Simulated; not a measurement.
# KF2H, PBE: a self-consistent calculation at fixed positions

Program: an electronic-structure code (development build), plane waves with its own PAW datasets. The cell is a known structure type with other elements put in, at an estimated volume. It was generated, and needn't be a real material.

## Input

Lengths are in Å, energies in eV and positions fractional. Keys for the starting density, mixing and convergence are left out.

```yaml
crystal:
  lattice:
    - [0.0, -2.053273, 3.271173]
    - [1.312389, -1.579103, -3.271173]
    - [5.682956, 0.0, 0.0]
  atoms:
    - { symbol: K, position: [0.0, 0.0, 0.0] }
    - { symbol: F, position: [0.5833, 0.1666, 0.2501] }
    - { symbol: F, position: [0.4167, 0.8334, 0.7499] }
    - { symbol: H, position: [0.5, 0.0, 0.5] }
kpoints:
  mp_grid: { grid: [6, 6, 4], shift: [0.0, 0.5, 0.5] }
magnetization:
  spin_polarized: false
scf:
  occupations: { method: fermi_dirac }
  lower_state_search: "off"
hamiltonian:
  pseudopotentials: { kind: paw }
  xc: pbe
basis:
  ecutwfc: 420
```

## Result

- Free energy: -3173.4474 eV per cell, -793.3618 eV per atom (its zero depends on the PAW datasets)
- Energy extrapolated to zero smearing: -3173.4474 eV per cell
- Valence electrons: 24
- k-points at the start of the run: 42
- Spin: not polarised

Electrons near each atom are the smooth valence density's integral over a sphere (radii in Å: K 1.40, F 0.96, H 0.66). The spheres may overlap, only waves up to 11 Å⁻¹ are summed, and the values aren't ionic charges.

| Atom | Electrons |
|---|---|
| K 1 | 7.88 |
| F 2 | 6.70 |
| F 3 | 6.70 |
| H 4 | 0.58 |

Long-wave Fourier components of the smooth valence density, as the integral over the cell of the density times exp(-iG·r), in electrons:

| h k l | d, Å | Re | Im |
|---|---|---|---|
| 0 0 1 | 5.227 | 6.41 | 0.00 |
| 0 1 1 | 3.271 | -5.00 | 0.00 |
| 1 0 0 | 3.271 | -5.00 | 0.00 |
| 1 -1 0 | 3.271 | -5.00 | 0.00 |
| 0 1 0 | 3.076 | 11.3 | 0.00 |
| 1 0 1 | 3.076 | 11.3 | 0.00 |
| 1 -1 -1 | 3.076 | 11.3 | 0.00 |
| 0 0 2 | 2.614 | -5.43 | 0.00 |
| 1 -1 1 | 2.545 | -0.31 | 0.00 |
| 0 1 2 | 2.545 | -0.31 | 0.00 |
| 1 0 -1 | 2.545 | -0.31 | 0.00 |
| 0 1 -1 | 2.288 | 11.3 | 0.00 |
| 1 0 2 | 2.288 | 11.3 | 0.00 |
| 1 -1 -2 | 2.288 | 11.3 | 0.00 |

This state isn't known to be the ground state.
